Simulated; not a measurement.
# Ge4Al4Nd2Co4Mn2Sn2, PBE: a self-consistent calculation at fixed positions

Program: an electronic-structure code (development build), plane waves with its own PAW datasets. The cell is a stack of two films. It was generated, and needn't be a real material.

## Input

Lengths are in Å, energies in eV and positions fractional. Keys for the starting density, mixing and convergence are left out.

```yaml
crystal:
  lattice:
    - [4.281015, -0.007859, 0.000171]
    - [-2.147313, 3.747652, 0.000715]
    - [0.000855, 0.004621, 21.482142]
  atoms:
    - { symbol: Ge, position: [0.67163, 0.266769, 0.0439] }
    - { symbol: Ge, position: [0.710132, 0.27691, 0.356684] }
    - { symbol: Ge, position: [0.307914, 0.596225, 0.185738] }
    - { symbol: Ge, position: [0.338862, 0.661705, 0.506968] }
    - { symbol: Al, position: [0.717601, 0.319418, 0.156424] }
    - { symbol: Al, position: [0.698184, 0.324268, 0.482076] }
    - { symbol: Al, position: [0.332894, 0.66198, 0.079421] }
    - { symbol: Al, position: [0.338223, 0.626803, 0.389489] }
    - { symbol: Nd, position: [0.044574, 0.985711, 0.278162] }
    - { symbol: Nd, position: [0.033063, 0.992055, 0.595698] }
    - { symbol: Co, position: [0.548227, 0.481951, 0.68231] }
    - { symbol: Co, position: [0.186638, 0.779509, 0.840492] }
    - { symbol: Co, position: [0.819268, 0.14544, 0.756316] }
    - { symbol: Co, position: [0.554037, 0.516099, 0.916467] }
    - { symbol: Mn, position: [0.570249, 0.518195, 0.807881] }
    - { symbol: Mn, position: [0.198887, 0.893519, 0.957588] }
    - { symbol: Sn, position: [0.176665, 0.825022, 0.712249] }
    - { symbol: Sn, position: [0.842803, 0.200323, 0.891109] }
kpoints:
  mp_grid: { grid: [5, 5, 1], shift: [0.0, 0.0, 0.5] }
magnetization:
  spin_polarized: false
scf:
  occupations: { method: fermi_dirac }
  lower_state_search: "off"
hamiltonian:
  pseudopotentials: { kind: paw }
  xc: pbe
basis:
  ecutwfc: 420
```

## Result

- Free energy: -74336.6130 eV per cell, -4129.8118 eV per atom (its zero depends on the PAW datasets)
- Energy extrapolated to zero smearing: -74335.6391 eV per cell
- Valence electrons: 222
- k-points at the start of the run: 13
- Spin: not polarised

Electrons near each atom are the smooth valence density's integral over a sphere (radii in Å: Ge 1.40, Al 1.40, Nd 1.40, Co 1.39, Mn 1.40, Sn 1.40). The spheres may overlap, only waves up to 11 Å⁻¹ are summed, and the values aren't ionic charges.

| Atom | Electrons |
|---|---|
| Ge 1 | 13.10 |
| Ge 2 | 13.20 |
| Ge 3 | 13.30 |
| Ge 4 | 13.20 |
| Al 5 | 2.25 |
| Al 6 | 2.10 |
| Al 7 | 2.23 |
| Al 8 | 2.13 |
| Nd 9 | 11.55 |
| Nd 10 | 11.61 |
| Co 11 | 16.71 |
| Co 12 | 16.78 |
| Co 13 | 16.55 |
| Co 14 | 16.92 |
| Mn 15 | 14.54 |
| Mn 16 | 14.37 |
| Sn 17 | 12.59 |
| Sn 18 | 12.56 |

Long-wave Fourier components of the smooth valence density, as its integral over the cell times exp(-iG·r), in electrons:

| h k l | d, Å | Re | Im |
|---|---|---|---|
| 0 0 1 | 21.482 | 26.1 | 56.4 |
| 0 0 2 | 10.741 | -25.2 | 28.2 |
| 0 0 3 | 7.161 | -1.47 | 10.5 |
| 0 0 4 | 5.370 | 3.67 | 7.43 |
| 0 0 5 | 4.296 | -17.7 | 12.8 |
| 0 1 0 | 3.744 | -15.0 | 5.32 |
| 1 -1 0 | 3.722 | -9.23 | -14.0 |
| 1 0 0 | 3.711 | -15.4 | -1.21 |
| 0 1 1 | 3.688 | -15.3 | -7.07 |
| 0 1 -1 | 3.688 | 6.78 | 0.55 |
| 1 -1 -1 | 3.668 | -22.7 | -26.9 |
| 1 -1 1 | 3.667 | 3.16 | -1.89 |
| 1 0 1 | 3.657 | -12.4 | -1.01 |
| 1 0 -1 | 3.656 | -0.90 | 9.65 |

This state isn't known to be the ground state.
